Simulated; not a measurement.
# Bi2O4Br2Sr2, PBE: a self-consistent calculation at fixed positions

Program: an electronic-structure code (development build), plane waves with its own PAW datasets. The cell is a slab in vacuum. It was generated, and needn't be a real material.

## Input

Lengths are in Å, energies in eV and positions fractional. Keys for the starting density, mixing and convergence are left out.

```yaml
crystal:
  lattice:
    - [5.789521, 0.0, 0.0]
    - [0.154648, 5.921735, 0.0]
    - [0.0, 0.0, 22.85725099]
  atoms:
    - { symbol: Bi, position: [0.712828, 0.589588, 0.62812676] }
    - { symbol: Bi, position: [0.230466, 0.029269, 0.43634844] }
    - { symbol: O, position: [0.019384, 0.241117, 0.38509147] }
    - { symbol: O, position: [0.50066, 0.792363, 0.38587103] }
    - { symbol: O, position: [0.954527, 0.786881, 0.37187324] }
    - { symbol: O, position: [0.472505, 0.289783, 0.39301162] }
    - { symbol: Br, position: [0.739775, 0.073588, 0.53438247] }
    - { symbol: Br, position: [0.228707, 0.521445, 0.53054807] }
    - { symbol: Sr, position: [0.769995, 0.558434, 0.4429652] }
    - { symbol: Sr, position: [0.318294, 0.035513, 0.6094305] }
kpoints:
  mp_grid: { grid: [3, 3, 1], shift: [0.5, 0.5, 0.0] }
magnetization:
  spin_polarized: false
scf:
  occupations: { method: fermi_dirac }
  lower_state_search: "off"
hamiltonian:
  pseudopotentials: { kind: paw }
  xc: pbe
efield:
  axis: 3
  dipole_correction: true
basis:
  ecutwfc: 420
```

## Result

- Free energy: -39710.6842 eV per cell, -3971.0684 eV per atom (its zero depends on the PAW datasets)
- Energy extrapolated to zero smearing: -39710.3767 eV per cell
- Valence electrons: 88
- k-points at the start of the run: 5
- Spin: not polarised

Electrons near each atom are the smooth valence density's integral over a sphere (radii in Å: Bi 1.40, O 0.95, Br 1.40, Sr 1.40). The spheres may overlap, only waves up to 11 Å⁻¹ are summed, and the values aren't ionic charges.

| Atom | Electrons |
|---|---|
| Bi 1 | 12.70 |
| Bi 2 | 12.69 |
| O 3 | 5.38 |
| O 4 | 5.30 |
| O 5 | 5.25 |
| O 6 | 5.29 |
| Br 7 | 6.05 |
| Br 8 | 6.02 |
| Sr 9 | 8.05 |
| Sr 10 | 7.92 |

Long-wave Fourier components of the smooth valence density, as the integral over the cell of the density times exp(-iG·r), in electrons:

| h k l | d, Å | Re | Im |
|---|---|---|---|
| 0 0 1 | 22.857 | -71.8 | -5.62 |
| 0 0 2 | 11.429 | 32.6 | 11.2 |
| 0 0 3 | 7.619 | 8.47 | -14.8 |
| 0 1 0 | 5.922 | 2.75 | 3.60 |
| 1 0 0 | 5.787 | -3.47 | 0.84 |
| 0 1 1 | 5.732 | -6.14 | -7.76 |
| 0 1 -1 | 5.732 | -0.42 | 4.75 |
| 0 0 4 | 5.714 | -32.2 | 14.3 |
| 1 0 1 | 5.611 | -3.91 | -4.24 |
| 1 0 -1 | 5.611 | 8.84 | 6.29 |
| 0 1 2 | 5.258 | 7.93 | 5.54 |
| 0 1 -2 | 5.258 | 0.03 | -11.5 |
| 1 0 2 | 5.163 | 8.94 | 2.28 |
| 1 0 -2 | 5.163 | -8.85 | -11.9 |

This state isn't known to be the ground state.
